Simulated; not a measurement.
# C4B4Dy2, r2SCAN: a self-consistent calculation at fixed positions

Program: an electronic-structure code (development build), plane waves with its own PAW datasets. The cell is a slab in vacuum. It was generated, and needn't be a real material.

## Input

Lengths are in Å, energies in eV and positions fractional. Keys for the starting density, mixing and convergence are left out.

```yaml
crystal:
  lattice:
    - [5.41125, 0.0, 0.0]
    - [-0.016572, 3.53445, 0.0]
    - [0.0, 0.0, 17.605735]
  atoms:
    - { symbol: C, position: [0.68294, 0.492084, 0.027919] }
    - { symbol: C, position: [0.15711, 0.542552, 0.072137] }
    - { symbol: C, position: [0.337049, 0.505363, 0.244691] }
    - { symbol: C, position: [0.832165, 0.496918, 0.183491] }
    - { symbol: B, position: [0.856456, 0.520144, 0.083473] }
    - { symbol: B, position: [0.367823, 0.4597, 0.015304] }
    - { symbol: B, position: [0.119875, 0.545028, 0.169492] }
    - { symbol: B, position: [0.628147, 0.527089, 0.240726] }
    - { symbol: Dy, position: [0.974643, 0.01952, 0.291087] }
    - { symbol: Dy, position: [0.4926, 0.994939, 0.133882] }
kpoints:
  mp_grid: { grid: [4, 5, 1], shift: [0.0, 0.0, 0.0] }
magnetization:
  spin_polarized: false
scf:
  occupations: { method: fermi_dirac }
  lower_state_search: standard
hamiltonian:
  pseudopotentials: { kind: paw }
  xc: r2scan
basis:
  ecutwfc: 500
```

## Result

- Free energy: -22855.8588 eV per cell, -2285.5859 eV per atom (its zero depends on the PAW datasets)
- Energy extrapolated to zero smearing: -22855.5868 eV per cell
- Valence electrons: 68
- k-points at the start of the run: 11
- Spin: not polarised

Electrons near each atom are the smooth valence density's integral over a sphere (radii in Å: C 1.06, B 1.15, Dy 1.40). The spheres may overlap, only waves up to 11 Å⁻¹ are summed, and the values aren't ionic charges.

| Atom | Electrons |
|---|---|
| C 1 | 3.97 |
| C 2 | 4.03 |
| C 3 | 3.79 |
| C 4 | 4.22 |
| B 5 | 3.78 |
| B 6 | 2.87 |
| B 7 | 3.27 |
| B 8 | 3.44 |
| Dy 9 | 17.82 |
| Dy 10 | 17.89 |

Long-wave Fourier components of the smooth valence density, as its integral over the cell times exp(-iG·r), in electrons:

| h k l | d, Å | Re | Im |
|---|---|---|---|
| 0 0 1 | 17.606 | 24.4 | -50.8 |
| 0 0 2 | 8.803 | -19.0 | -22.2 |
| 0 0 3 | 5.869 | -2.37 | 1.44 |
| 1 0 0 | 5.411 | -0.02 | 2.53 |
| 1 0 1 | 5.172 | -11.7 | -4.29 |
| 1 0 -1 | 5.172 | -15.7 | 3.84 |
| 1 0 2 | 4.610 | -12.6 | 17.9 |
| 1 0 -2 | 4.610 | -10.2 | -20.8 |
| 0 0 4 | 4.401 | -0.49 | -12.0 |
| 1 0 3 | 3.978 | 16.4 | 16.9 |
| 1 0 -3 | 3.978 | 19.8 | -13.5 |
| 0 1 0 | 3.534 | 10.4 | -0.01 |
| 0 0 5 | 3.521 | -16.2 | 0.65 |
| 0 1 1 | 3.465 | -4.27 | -11.4 |

This state isn't known to be the ground state.
